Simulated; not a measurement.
# Zn2Cu4O8, PBE +U: a self-consistent calculation at fixed positions

Program: an electronic-structure code (development build), plane waves with its own PAW datasets. The cell is a known structure type with other elements put in, at an estimated volume. It was generated, and needn't be a real material.

## Input

Lengths are in Å, energies in eV and positions fractional. Keys for the starting density, mixing and convergence are left out.

```yaml
crystal:
  lattice:
    - [0.0, 4.25300359, 4.25300359]
    - [4.25300359, 0.0, 4.25300359]
    - [4.25300359, 4.25300359, 0.0]
  atoms:
    - { symbol: Zn, position: [0.125, 0.125, 0.125] }
    - { symbol: Zn, position: [0.875, 0.875, 0.875] }
    - { symbol: Cu, position: [0.5, 0.5, 0.5] }
    - { symbol: Cu, position: [0.0, 0.5, 0.5] }
    - { symbol: Cu, position: [0.5, 0.5, 0.0] }
    - { symbol: Cu, position: [0.5, 0.0, 0.5] }
    - { symbol: O, position: [0.2666, 0.2666, 0.2666] }
    - { symbol: O, position: [0.2998, 0.7334, 0.7334] }
    - { symbol: O, position: [0.2666, 0.2666, 0.7002] }
    - { symbol: O, position: [0.7334, 0.2998, 0.7334] }
    - { symbol: O, position: [0.7002, 0.2666, 0.2666] }
    - { symbol: O, position: [0.7334, 0.7334, 0.7334] }
    - { symbol: O, position: [0.2666, 0.7002, 0.2666] }
    - { symbol: O, position: [0.7334, 0.7334, 0.2998] }
kpoints:
  mp_grid: { grid: [4, 4, 4], shift: [0.0, 0.0, 0.0] }
magnetization:
  spin_polarized: true
scf:
  occupations: { method: fermi_dirac }
hamiltonian:
  pseudopotentials: { kind: paw }
  xc: pbe
  hubbard:
    projectors: all-electron-ortho-atomic
    sites:
      - { species: Cu, l: d, u_eff: 3.32 }
      - { species: O, l: p, u_eff: 5.82 }
basis:
  ecutwfc: 420
```

## Result

- Free energy: -37647.1565 eV per cell, -2689.0826 eV per atom (its zero depends on the PAW datasets)
- Energy extrapolated to zero smearing: -37647.1541 eV per cell
- Valence electrons: 148
- k-points at the start of the run: 8
- Spin: collinear
- Total spin moment of the cell: about 8.0 μB

Electrons near each atom are the smooth valence density's integral over a sphere (radii in Å: Zn 1.40, Cu 1.40, O 0.95). The spheres may overlap, only waves up to 11 Å⁻¹ are summed, and the values aren't ionic charges. The spin moments are the program's own, from other spheres that don't overlap.

| Atom | Electrons | Spin moment, μB |
|---|---|---|
| Zn 1 | 11.18 | 0.03 |
| Zn 2 | 11.18 | 0.03 |
| Cu 3 | 19.05 | 1.03 |
| Cu 4 | 19.05 | 1.03 |
| Cu 5 | 19.05 | 1.03 |
| Cu 6 | 19.05 | 1.03 |
| O 7 | 5.68 | 0.46 |
| O 8 | 5.68 | 0.46 |
| O 9 | 5.68 | 0.46 |
| O 10 | 5.68 | 0.46 |
| O 11 | 5.68 | 0.46 |
| O 12 | 5.68 | 0.46 |
| O 13 | 5.68 | 0.46 |
| O 14 | 5.68 | 0.46 |

Long-wave Fourier components of the smooth valence density, as its integral over the cell times exp(-iG·r), in electrons:

| h k l | d, Å | Re | Im |
|---|---|---|---|
| 0 0 1 | 4.911 | -26.0 | 0.00 |
| 0 1 0 | 4.911 | -26.0 | 0.00 |
| 1 0 0 | 4.911 | -26.0 | 0.00 |
| 1 1 1 | 4.911 | 26.0 | 0.00 |
| 0 1 -1 | 3.007 | 18.2 | 0.00 |
| 1 0 -1 | 3.007 | 18.2 | 0.00 |
| 1 1 2 | 3.007 | -18.2 | 0.00 |
| 1 2 1 | 3.007 | -18.2 | 0.00 |
| 1 -1 0 | 3.007 | 18.2 | 0.00 |
| 2 1 1 | 3.007 | -18.2 | 0.00 |
| 0 1 2 | 2.565 | -35.6 | 0.00 |
| 0 2 1 | 2.565 | -35.6 | 0.00 |
| 1 0 2 | 2.565 | -35.6 | 0.00 |
| 1 -1 1 | 2.565 | 35.6 | 0.00 |

This state isn't known to be the ground state.
